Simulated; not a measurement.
# NaTeAg5S2, CAM-B3LYP: a self-consistent calculation at fixed positions

Program: an electronic-structure code (development build), plane waves with its own PAW datasets. The cell is a known structure type with other elements put in, then strained and with its atoms displaced. It was generated, and needn't be a real material.

## Input

Lengths are in Å, energies in eV and positions fractional. Keys for the starting density, mixing and convergence are left out.

```yaml
crystal:
  lattice:
    - [4.205934, -0.0065, -0.030362]
    - [-0.0065, 4.172395, 0.010361]
    - [-0.079132, 0.027003, 10.761665]
  atoms:
    - { symbol: Na, position: [0.518213, 0.505565, 0.49807] }
    - { symbol: Te, position: [0.481316, 0.510578, 0.99594] }
    - { symbol: Ag, position: [0.975468, 0.985959, 0.988904] }
    - { symbol: Ag, position: [0.997425, 0.503024, 0.19494] }
    - { symbol: Ag, position: [0.509579, 0.984103, 0.188586] }
    - { symbol: Ag, position: [0.989846, 0.511285, 0.812274] }
    - { symbol: Ag, position: [0.51611, 0.973613, 0.807099] }
    - { symbol: S, position: [0.979515, 0.995244, 0.317069] }
    - { symbol: S, position: [0.997147, 0.981215, 0.681754] }
kpoints:
  mp_grid: { grid: [3, 3, 1], shift: [0, 0, 0] }
magnetization:
  spin_polarized: false
scf:
  occupations: { method: cold, width: 0.048 }
hamiltonian:
  pseudopotentials: { kind: paw }
  xc: cam_b3lyp
basis:
  ecutwfc: 420
```

## Result

The hybrid ran on the mesh above. Its free energy and density were then corrected to a 4×4×2 mesh, by adding the change that a BLYP run showed between the two meshes.

- Free energy: -48353.5731 eV per cell, -5372.6192 eV per atom (its zero depends on the PAW datasets)
- Valence electrons: 132
- k-points at the start of the run: 5
- Spin: not polarised

Electrons near each atom are the smooth valence density's integral over a sphere (radii in Å: Na 1.40, Te 1.40, Ag 1.40, S 1.32). The spheres may overlap, only waves up to 11 Å⁻¹ are summed, and the values aren't ionic charges.

| Atom | Electrons |
|---|---|
| Na 1 | 8.05 |
| Te 2 | 14.28 |
| Ag 3 | 18.15 |
| Ag 4 | 18.19 |
| Ag 5 | 18.19 |
| Ag 6 | 18.25 |
| Ag 7 | 18.24 |
| S 8 | 5.43 |
| S 9 | 5.41 |

Long-wave Fourier components of the smooth valence density, as its integral over the cell times exp(-iG·r), in electrons:

| h k l | d, Å | Re | Im |
|---|---|---|---|
| 0 0 1 | 10.761 | 46.7 | 1.42 |
| 0 0 2 | 5.380 | -17.6 | 3.56 |
| 1 0 0 | 4.206 | 4.16 | 6.09 |
| 0 1 0 | 4.172 | 3.80 | 8.39 |
| 1 0 -1 | 3.937 | 8.08 | 0.69 |
| 1 0 1 | 3.898 | 6.17 | 1.63 |
| 0 1 1 | 3.897 | 5.27 | 4.56 |
| 0 1 -1 | 3.884 | 9.32 | 2.38 |
| 0 0 3 | 3.587 | -26.4 | 4.29 |
| 1 0 -2 | 3.337 | -6.64 | -3.63 |
| 0 1 2 | 3.305 | -8.45 | -2.04 |
| 1 0 2 | 3.290 | -9.12 | 1.56 |
| 0 1 -2 | 3.289 | -6.34 | -1.40 |
| 1 -1 0 | 2.966 | -16.1 | 5.20 |

This state isn't known to be the ground state.
